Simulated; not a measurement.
# P2Au6Se6, r2SCAN: a self-consistent calculation at fixed positions

Program: an electronic-structure code (development build), plane waves with its own PAW datasets. The cell is a known structure type with other elements put in, at an estimated volume, with no exact symmetry. It was generated, and needn't be a real material.

## Input

Lengths are in Å, energies in eV and positions fractional. Keys for the starting density, mixing and convergence are left out.

```yaml
crystal:
  lattice:
    - [5.80005429, 3.30322005, 2.87143286]
    - [-5.61446827, 3.07029085, 2.77254754]
    - [-0.10893033, -6.48617376, 2.94785181]
  atoms:
    - { symbol: P, position: [0.979355, 0.96488, 0.967542] }
    - { symbol: P, position: [0.481024, 0.499484, 0.462487] }
    - { symbol: Au, position: [0.477963, 0.272351, 0.959081] }
    - { symbol: Au, position: [0.922527, 0.447813, 0.286976] }
    - { symbol: Au, position: [0.260894, 0.916561, 0.461196] }
    - { symbol: Au, position: [0.429452, 0.778991, 0.992261] }
    - { symbol: Au, position: [0.797161, 0.963555, 0.445332] }
    - { symbol: Au, position: [0.979726, 0.410724, 0.7748] }
    - { symbol: Se, position: [0.572084, 0.264293, 0.290602] }
    - { symbol: Se, position: [0.262757, 0.618185, 0.274565] }
    - { symbol: Se, position: [0.239001, 0.283013, 0.594697] }
    - { symbol: Se, position: [0.736653, 0.733165, 0.078645] }
    - { symbol: Se, position: [0.784706, 0.1332, 0.783753] }
    - { symbol: Se, position: [0.081091, 0.731317, 0.740439] }
kpoints:
  mp_grid: { grid: [3, 3, 3], shift: [0.0, 0.5, 0.0] }
magnetization:
  spin_polarized: false
scf:
  occupations: { method: fermi_dirac }
  lower_state_search: "off"
hamiltonian:
  pseudopotentials: { kind: paw }
  xc: r2scan
basis:
  ecutwfc: 500
```

## Result

- Free energy: -113364.2882 eV per cell, -8097.4492 eV per atom (its zero depends on the PAW datasets)
- Energy extrapolated to zero smearing: -113364.2863 eV per cell
- Valence electrons: 220
- k-points at the start of the run: 14
- Spin: not polarised

Electrons near each atom are the smooth valence density's integral over a sphere (radii in Å: P 1.39, Au 1.40, Se 1.40). The spheres may overlap, only waves up to 11 Å⁻¹ are summed, and the values aren't ionic charges.

| Atom | Electrons |
|---|---|
| P 1 | 4.27 |
| P 2 | 4.58 |
| Au 3 | 17.87 |
| Au 4 | 17.86 |
| Au 5 | 18.00 |
| Au 6 | 17.94 |
| Au 7 | 17.82 |
| Au 8 | 18.44 |
| Se 9 | 15.38 |
| Se 10 | 15.50 |
| Se 11 | 14.99 |
| Se 12 | 15.19 |
| Se 13 | 15.69 |
| Se 14 | 15.31 |

Long-wave Fourier components of the smooth valence density, as its integral over the cell times exp(-iG·r), in electrons:

| h k l | d, Å | Re | Im |
|---|---|---|---|
| 1 0 0 | 6.525 | 4.85 | -1.21 |
| 0 0 1 | 6.506 | -3.29 | -3.01 |
| 0 1 0 | 6.325 | -7.01 | -2.14 |
| 1 0 -1 | 5.712 | -33.8 | -7.81 |
| 1 -1 0 | 5.703 | -32.3 | 4.06 |
| 0 1 -1 | 5.512 | -30.6 | 0.52 |
| 1 -1 -1 | 4.319 | 7.49 | 0.92 |
| 1 -1 1 | 4.259 | -7.54 | -0.63 |
| 1 1 -1 | 4.164 | -1.06 | -2.24 |
| 1 0 1 | 3.966 | -17.3 | 40.9 |
| 0 1 1 | 3.943 | 0.69 | 21.3 |
| 1 1 0 | 3.886 | 1.69 | 19.8 |
| 2 -1 0 | 3.461 | -35.8 | 24.5 |
| 2 0 -1 | 3.437 | 33.3 | -8.40 |

This state isn't known to be the ground state.
